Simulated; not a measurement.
# LuS2Rb, a composed functional: a self-consistent calculation at fixed positions

Program: an electronic-structure code (development build), plane waves with its own PAW datasets. The cell matches entry 4030790 of the Crystallography Open Database, at 0.985 times its volume per atom.

## Input

Lengths are in Å, energies in eV and positions fractional. Keys for the starting density, mixing and convergence are left out.

```yaml
crystal:
  lattice:
    - [1.98542073, 1.14628074, 7.57421839]
    - [-1.98542073, 1.14628074, 7.57421839]
    - [0.0, -2.29256148, 7.57421839]
  atoms:
    - { symbol: Lu, position: [0.5, 0.5, 0.5] }
    - { symbol: S, position: [0.2303, 0.2303, 0.2303] }
    - { symbol: S, position: [0.7697, 0.7697, 0.7697] }
    - { symbol: Rb, position: [0.0, 0.0, 0.0] }
kpoints:
  mp_grid: { grid: [5, 5, 5], shift: [0.5, 0.5, 0.5] }
magnetization:
  spin_polarized: false
scf:
  occupations: { method: fermi_dirac }
  lower_state_search: "off"
hamiltonian:
  pseudopotentials: { kind: paw }
  xc: { exchange: r2scan, correlation: pbesol }
basis:
  ecutwfc: 500
```

## Result

- Free energy: -19866.1367 eV per cell, -4966.5342 eV per atom (its zero depends on the PAW datasets)
- Energy extrapolated to zero smearing: -19866.1367 eV per cell
- Valence electrons: 46
- k-points at the start of the run: 19
- Spin: not polarised

Electrons near each atom are the smooth valence density's integral over a sphere (radii in Å: Lu 1.40, S 1.32, Rb 1.40). The spheres may overlap, only waves up to 11 Å⁻¹ are summed, and the values aren't ionic charges.

| Atom | Electrons |
|---|---|
| Lu 1 | 22.78 |
| S 2 | 5.47 |
| S 3 | 5.47 |
| Rb 4 | 7.50 |

Long-wave Fourier components of the smooth valence density, as its integral over the cell times exp(-iG·r), in electrons:

| h k l | d, Å | Re | Im |
|---|---|---|---|
| 1 1 1 | 7.574 | -19.4 | 0.00 |
| 2 2 2 | 3.787 | 19.0 | 0.00 |
| 0 1 0 | 3.400 | -12.6 | 0.00 |
| 0 0 1 | 3.400 | -12.6 | 0.00 |
| 1 0 0 | 3.400 | -12.6 | 0.00 |
| 0 1 1 | 3.291 | 16.6 | 0.00 |
| 1 1 0 | 3.291 | 16.6 | 0.00 |
| 1 0 1 | 3.291 | 16.6 | 0.00 |
| 1 2 1 | 2.942 | 25.7 | 0.00 |
| 1 1 2 | 2.942 | 25.7 | 0.00 |
| 2 1 1 | 2.942 | 25.7 | 0.00 |
| 1 2 2 | 2.742 | -9.94 | 0.00 |
| 2 2 1 | 2.742 | -9.94 | 0.00 |
| 2 1 2 | 2.742 | -9.94 | 0.00 |

This state isn't known to be the ground state.
